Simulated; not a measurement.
# Cd4Tl4Y4, a composed functional: a self-consistent calculation at fixed positions

Program: an electronic-structure code (development build), plane waves with its own PAW datasets. The cell is a known structure type with other elements put in, then strained and with its atoms displaced. It was generated, and needn't be a real material.

## Input

Lengths are in Å, energies in eV and positions fractional. Keys for the starting density, mixing and convergence are left out.

```yaml
crystal:
  lattice:
    - [8.168341, -0.040133, 0.007449]
    - [-0.023976, 4.849954, -0.040974]
    - [0.007756, -0.071413, 8.582918]
  atoms:
    - { symbol: Cd, position: [0.8337, 0.75632, 0.407773] }
    - { symbol: Cd, position: [0.655917, 0.250826, 0.91907] }
    - { symbol: Cd, position: [0.333061, 0.765234, 0.081687] }
    - { symbol: Cd, position: [0.157777, 0.261829, 0.594012] }
    - { symbol: Tl, position: [0.505792, 0.778809, 0.67098] }
    - { symbol: Tl, position: [0.001158, 0.251417, 0.168301] }
    - { symbol: Tl, position: [0.012826, 0.743677, 0.816892] }
    - { symbol: Tl, position: [0.504016, 0.261764, 0.318647] }
    - { symbol: "Y", position: [0.692683, 0.721388, 0.100208] }
    - { symbol: "Y", position: [0.808437, 0.229612, 0.586344] }
    - { symbol: "Y", position: [0.203078, 0.73644, 0.387316] }
    - { symbol: "Y", position: [0.317886, 0.24528, 0.894732] }
kpoints:
  mp_grid: { grid: [3, 4, 2], shift: [0.5, 0.0, 0.5] }
magnetization:
  spin_polarized: false
scf:
  occupations: { method: fermi_dirac }
  lower_state_search: "off"
hamiltonian:
  pseudopotentials: { kind: paw }
  xc: { exchange: r2scan, correlation: pbesol }
basis:
  ecutwfc: 500
```

## Result

- Free energy: -94465.0425 eV per cell, -7872.0869 eV per atom (its zero depends on the PAW datasets)
- Energy extrapolated to zero smearing: -94464.9209 eV per cell
- Valence electrons: 176
- k-points at the start of the run: 12
- Spin: not polarised

Electrons near each atom are the smooth valence density's integral over a sphere (radii in Å: Cd 1.40, Tl 1.40, Y 1.40). The spheres may overlap, only waves up to 11 Å⁻¹ are summed, and the values aren't ionic charges.

| Atom | Electrons |
|---|---|
| Cd 1 | 18.92 |
| Cd 2 | 18.93 |
| Cd 3 | 18.93 |
| Cd 4 | 18.89 |
| Tl 5 | 11.26 |
| Tl 6 | 11.25 |
| Tl 7 | 11.25 |
| Tl 8 | 11.27 |
| Y 9 | 8.85 |
| Y 10 | 8.84 |
| Y 11 | 8.80 |
| Y 12 | 8.87 |

Long-wave Fourier components of the smooth valence density, as its integral over the cell times exp(-iG·r), in electrons:

| h k l | d, Å | Re | Im |
|---|---|---|---|
| 0 0 1 | 8.582 | 1.34 | -0.82 |
| 1 0 0 | 8.168 | -1.28 | -0.45 |
| 1 0 1 | 5.922 | -19.9 | -1.68 |
| 1 0 -1 | 5.912 | -25.2 | -2.42 |
| 0 1 0 | 4.849 | 0.67 | -0.28 |
| 0 0 2 | 4.291 | 15.8 | -1.10 |
| 0 1 -1 | 4.253 | -17.5 | -2.53 |
| 0 1 1 | 4.192 | 17.1 | 0.95 |
| 1 -1 0 | 4.188 | -2.74 | -0.10 |
| 1 1 0 | 4.152 | -1.13 | 0.62 |
| 2 0 0 | 4.084 | -12.8 | -2.99 |
| 1 0 2 | 3.801 | -24.8 | 0.37 |
| 1 0 -2 | 3.796 | 20.7 | 5.12 |
| 1 -1 1 | 3.787 | -27.2 | -7.84 |

This state isn't known to be the ground state.
